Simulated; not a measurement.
# B3O6LiSr4, PBE: a self-consistent calculation at fixed positions

Program: an electronic-structure code (development build), plane waves with its own PAW datasets. The cell is a slab in vacuum. It was generated, and needn't be a real material.

## Input

Lengths are in Å, energies in eV and positions fractional. Keys for the starting density, mixing and convergence are left out.

```yaml
crystal:
  lattice:
    - [6.495239, 0.0, 0.0]
    - [-2.127004, 6.079729, 0.0]
    - [0.0, 0.0, 20.66635494]
  atoms:
    - { symbol: B, position: [0.683133, 0.146252, 0.54866811] }
    - { symbol: B, position: [0.185292, 0.654765, 0.54048608] }
    - { symbol: B, position: [0.421549, 0.414801, 0.4132666] }
    - { symbol: O, position: [0.75664, 0.06817, 0.49382452] }
    - { symbol: O, position: [0.084106, 0.75206, 0.49088461] }
    - { symbol: O, position: [0.590439, 0.27935, 0.58029266] }
    - { symbol: O, position: [0.270309, 0.577941, 0.58870347] }
    - { symbol: O, position: [0.229991, 0.216181, 0.41129653] }
    - { symbol: O, position: [0.577711, 0.632659, 0.4188424] }
    - { symbol: Li, position: [0.935347, 0.944691, 0.41704562] }
    - { symbol: Sr, position: [0.161116, 0.142146, 0.54118685] }
    - { symbol: Sr, position: [0.406833, 0.90136, 0.42069162] }
    - { symbol: Sr, position: [0.665143, 0.682753, 0.53738427] }
    - { symbol: Sr, position: [0.932728, 0.389775, 0.41856953] }
kpoints:
  mp_grid: { grid: [3, 3, 1], shift: [0.0, 0.5, 0.0] }
magnetization:
  spin_polarized: false
scf:
  occupations: { method: fermi_dirac }
  lower_state_search: "off"
hamiltonian:
  pseudopotentials: { kind: paw }
  xc: pbe
efield:
  axis: 3
  dipole_correction: true
  amplitude: -0.249
basis:
  ecutwfc: 420
```

## Result

- Free energy: -18258.7752 eV per cell, -1304.1982 eV per atom (its zero depends on the PAW datasets)
- Energy extrapolated to zero smearing: -18258.6238 eV per cell
- Valence electrons: 88
- k-points at the start of the run: 5
- Spin: not polarised

Electrons near each atom are the smooth valence density's integral over a sphere (radii in Å: B 1.15, O 0.95, Li 1.40, Sr 1.40). The spheres may overlap, only waves up to 11 Å⁻¹ are summed, and the values aren't ionic charges.

| Atom | Electrons |
|---|---|
| B 1 | 4.26 |
| B 2 | 4.21 |
| B 3 | 3.65 |
| O 4 | 5.84 |
| O 5 | 5.75 |
| O 6 | 5.74 |
| O 7 | 5.78 |
| O 8 | 5.73 |
| O 9 | 5.75 |
| Li 10 | 2.68 |
| Sr 11 | 8.04 |
| Sr 12 | 8.14 |
| Sr 13 | 8.08 |
| Sr 14 | 8.08 |

Long-wave Fourier components of the smooth valence density, as its integral over the cell times exp(-iG·r), in electrons:

| h k l | d, Å | Re | Im |
|---|---|---|---|
| 0 0 1 | 20.666 | -79.3 | -6.53 |
| 0 0 2 | 10.333 | 56.2 | 9.79 |
| 0 0 3 | 6.889 | -26.9 | -8.38 |
| 1 0 0 | 6.131 | -3.97 | -3.82 |
| 0 1 0 | 6.080 | -1.00 | -0.77 |
| 1 0 1 | 5.878 | 2.11 | 1.40 |
| 1 0 -1 | 5.878 | 3.54 | 3.97 |
| 0 1 1 | 5.833 | 0.11 | -1.72 |
| 0 1 -1 | 5.833 | -0.20 | 1.68 |
| 1 -1 0 | 5.275 | 2.09 | 4.99 |
| 1 0 2 | 5.273 | 1.42 | 2.48 |
| 1 0 -2 | 5.273 | -0.95 | -1.96 |
| 0 1 2 | 5.240 | 2.22 | 4.90 |
| 0 1 -2 | 5.240 | 3.36 | -0.75 |

This state isn't known to be the ground state.
